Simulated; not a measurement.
# O4BeS, PBE: a self-consistent calculation at fixed positions

Program: an electronic-structure code (development build), plane waves with its own PAW datasets. The cell is a crystal's, with a point defect. It was generated, and needn't be a real material.

## Input

Lengths are in Å, energies in eV and positions fractional. Keys for the starting density, mixing and convergence are left out.

```yaml
crystal:
  lattice:
    - [0.021061, 4.450459, -0.141043]
    - [4.437409, 0.021061, -0.06626]
    - [2.280148, 2.344133, -3.516087]
  atoms:
    - { symbol: O, position: [0.005173, 0.020708, 0.996255] }
    - { symbol: Be, position: [0.780212, 0.264336, 0.485461] }
    - { symbol: O, position: [0.329772, 0.971741, 0.749726] }
    - { symbol: O, position: [0.987696, 0.106385, 0.268086] }
    - { symbol: S, position: [0.922857, 0.278355, 0.717901] }
    - { symbol: O, position: [0.720103, 0.632001, 0.278871] }
kpoints:
  mp_grid: { grid: [5, 5, 5], shift: [0.0, 0.5, 0.5] }
magnetization:
  spin_polarized: false
scf:
  occupations: { method: fermi_dirac }
  lower_state_search: "off"
hamiltonian:
  pseudopotentials: { kind: paw }
  xc: pbe
basis:
  ecutwfc: 420
```

## Result

- Free energy: -3248.1570 eV per cell, -541.3595 eV per atom (its zero depends on the PAW datasets)
- Energy extrapolated to zero smearing: -3248.1560 eV per cell
- Valence electrons: 32
- k-points at the start of the run: 63
- Spin: not polarised

Electrons near each atom are the smooth valence density's integral over a sphere (radii in Å: O 0.95, Be 1.31, S 1.32). The spheres may overlap, only waves up to 11 Å⁻¹ are summed, and the values aren't ionic charges.

| Atom | Electrons |
|---|---|
| O 1 | 6.09 |
| Be 2 | 5.52 |
| O 3 | 5.66 |
| O 4 | 5.70 |
| S 5 | 6.61 |
| O 6 | 5.61 |

Long-wave Fourier components of the smooth valence density, as the integral over the cell of the density times exp(-iG·r), in electrons:

| h k l | d, Å | Re | Im |
|---|---|---|---|
| 1 0 1 | 3.834 | 11.1 | -5.45 |
| 0 1 1 | 3.768 | 7.67 | 4.37 |
| 0 1 0 | 3.668 | 8.91 | -3.29 |
| 1 0 0 | 3.619 | 9.04 | 3.09 |
| 0 0 1 | 3.406 | 1.50 | -1.54 |
| 1 1 1 | 3.152 | 3.92 | -0.54 |
| 1 -1 0 | 3.127 | 5.96 | -0.10 |
| 1 1 2 | 2.393 | 4.24 | 8.91 |
| 1 -1 1 | 2.331 | 4.93 | -8.64 |
| 1 -1 -1 | 2.277 | 0.54 | 8.56 |
| 1 1 0 | 2.241 | 3.48 | -9.83 |
| 2 0 1 | 2.222 | -1.18 | -1.63 |
| 0 2 1 | 2.218 | -4.62 | 1.56 |
| 1 0 2 | 2.076 | 0.12 | -0.53 |

This state isn't known to be the ground state.
